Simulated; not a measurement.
# Th2Pd2, a composed functional: a self-consistent calculation at fixed positions

Program: an electronic-structure code (development build), plane waves with its own PAW datasets. The cell is a known structure type with other elements put in, at an estimated volume. It was generated, and needn't be a real material.

## Input

Lengths are in Å, energies in eV and positions fractional. Keys for the starting density, mixing and convergence are left out.

```yaml
crystal:
  lattice:
    - [5.679357, 0.0, 0.0]
    - [0.0, 5.003677, 0.0]
    - [-0.494719, 0.0, 3.476071]
  atoms:
    - { symbol: Th, position: [0.267, 0.25, 0.561] }
    - { symbol: Th, position: [0.733, 0.75, 0.439] }
    - { symbol: Pd, position: [0.83, 0.25, 0.966] }
    - { symbol: Pd, position: [0.17, 0.75, 0.034] }
kpoints:
  mp_grid: { grid: [3, 4, 5], shift: [0.5, 0.0, 0.0] }
magnetization:
  spin_polarized: false
scf:
  occupations: { method: fermi_dirac }
  lower_state_search: "off"
hamiltonian:
  pseudopotentials: { kind: paw }
  xc: { exchange: { rpbe: 0.22, b88: 0.78 }, correlation: pbesol }
basis:
  ecutwfc: 420
```

## Result

- Free energy: -40587.2226 eV per cell, -10146.8057 eV per atom (its zero depends on the PAW datasets)
- Energy extrapolated to zero smearing: -40587.1625 eV per cell
- Valence electrons: 60
- k-points at the start of the run: 24
- Spin: not polarised

Electrons near each atom are the smooth valence density's integral over a sphere (radii in Å: Th 1.40, Pd 1.40). The spheres may overlap, only waves up to 11 Å⁻¹ are summed, and the values aren't ionic charges.

| Atom | Electrons |
|---|---|
| Th 1 | 8.56 |
| Th 2 | 8.56 |
| Pd 3 | 17.37 |
| Pd 4 | 17.37 |

Long-wave Fourier components of the smooth valence density, as the integral over the cell of the density times exp(-iG·r), in electrons:

| h k l | d, Å | Re | Im |
|---|---|---|---|
| 1 0 0 | 5.623 | 13.5 | 0.00 |
| 1 1 0 | 3.738 | 12.7 | 0.00 |
| 1 -1 0 | 3.738 | -12.7 | 0.00 |
| 0 0 1 | 3.476 | 16.2 | 0.00 |
| 1 0 -1 | 3.163 | 13.6 | 0.00 |
| 0 1 1 | 2.855 | 7.29 | 0.00 |
| 0 1 -1 | 2.855 | -7.29 | 0.00 |
| 2 0 0 | 2.811 | -18.3 | 0.00 |
| 1 0 1 | 2.786 | 9.19 | 0.00 |
| 1 1 -1 | 2.673 | 21.4 | 0.00 |
| 1 -1 -1 | 2.673 | -21.4 | 0.00 |
| 0 2 0 | 2.502 | -24.6 | 0.00 |
| 2 1 0 | 2.451 | 17.1 | 0.00 |
| 2 -1 0 | 2.451 | -17.1 | 0.00 |

This state isn't known to be the ground state.
